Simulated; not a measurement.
# Pd2TmP3, PBE +U: a self-consistent calculation at fixed positions

Program: an electronic-structure code (development build), plane waves with its own PAW datasets. The cell is a known structure type with other elements put in, at an estimated volume. It was generated, and needn't be a real material.

## Input

Lengths are in Å, energies in eV and positions fractional. Keys for the starting density, mixing and convergence are left out.

```yaml
crystal:
  lattice:
    - [5.22865977, 0.0, 0.0]
    - [-2.61432988, 4.52815558, 0.0]
    - [0.0, 0.0, 4.1214995]
  atoms:
    - { symbol: Pd, position: [0.3333, 0.6667, 0.0] }
    - { symbol: Pd, position: [0.6666, 0.3333, 0.0] }
    - { symbol: Tm, position: [0.0, 0.0, 0.0] }
    - { symbol: P, position: [0.5, 0.0, 0.5] }
    - { symbol: P, position: [0.5, 0.5, 0.5] }
    - { symbol: P, position: [0.0, 0.5, 0.5] }
kpoints:
  mp_grid: { grid: [4, 4, 5], shift: [0.0, 0.0, 0.5] }
magnetization:
  spin_polarized: true
scf:
  occupations: { method: fermi_dirac }
hamiltonian:
  pseudopotentials: { kind: paw }
  xc: pbe
  hubbard:
    projectors: all-electron-ortho-atomic
    sites: [{ species: Tm, l: f, u_eff: 2.12 }]
basis:
  ecutwfc: 420
```

## Result

- Free energy: -29126.2284 eV per cell, -4854.3714 eV per atom (its zero depends on the PAW datasets)
- Energy extrapolated to zero smearing: -29126.1380 eV per cell
- Valence electrons: 74
- k-points at the start of the run: 42 (the crystal's symmetry wasn't imposed)
- Spin: collinear
- Total spin moment of the cell: about 1.4 μB

Electrons near each atom are the smooth valence density's integral over a sphere (radii in Å: Pd 1.40, Tm 1.40, P 1.39). The spheres may overlap, only waves up to 11 Å⁻¹ are summed, and the values aren't ionic charges. The spin moments are the program's own, from other spheres that don't overlap.

| Atom | Electrons | Spin moment, μB |
|---|---|---|
| Pd 1 | 17.55 | 0.00 |
| Pd 2 | 17.55 | 0.00 |
| Tm 3 | 20.86 | 1.31 |
| P 4 | 4.68 | 0.01 |
| P 5 | 4.68 | 0.01 |
| P 6 | 4.68 | 0.01 |

Eigenvalues of the Hubbard occupation matrices (spin up; spin down):

- Tm 3 4f: 1.00 1.00 1.00 1.00 1.00 1.00 1.00; 0.00 0.71 0.99 0.99 0.99 0.99 0.99

Long-wave Fourier components of the smooth valence density, as its integral over the cell times exp(-iG·r), in electrons:

| h k l | d, Å | Re | Im |
|---|---|---|---|
| 0 1 0 | 4.528 | 1.04 | 0.00 |
| 1 0 0 | 4.528 | 1.04 | 0.00 |
| 1 -1 0 | 4.528 | 1.04 | 0.00 |
| 0 0 1 | 4.122 | 37.9 | 0.00 |
| 0 1 1 | 3.048 | 5.91 | 0.00 |
| 0 1 -1 | 3.048 | 5.91 | 0.00 |
| 1 0 1 | 3.048 | 5.90 | 0.00 |
| 1 0 -1 | 3.048 | 5.90 | 0.00 |
| 1 -1 1 | 3.048 | 5.90 | 0.00 |
| 1 -1 -1 | 3.048 | 5.90 | 0.00 |
| 1 1 0 | 2.614 | 33.7 | 0.01 |
| 1 -2 0 | 2.614 | 33.7 | 0.01 |
| 2 -1 0 | 2.614 | 33.7 | 0.01 |
| 0 2 0 | 2.264 | 6.23 | 0.00 |

This state isn't known to be the ground state. An open f shell has many self-consistent states, and a run often ends in a higher one.
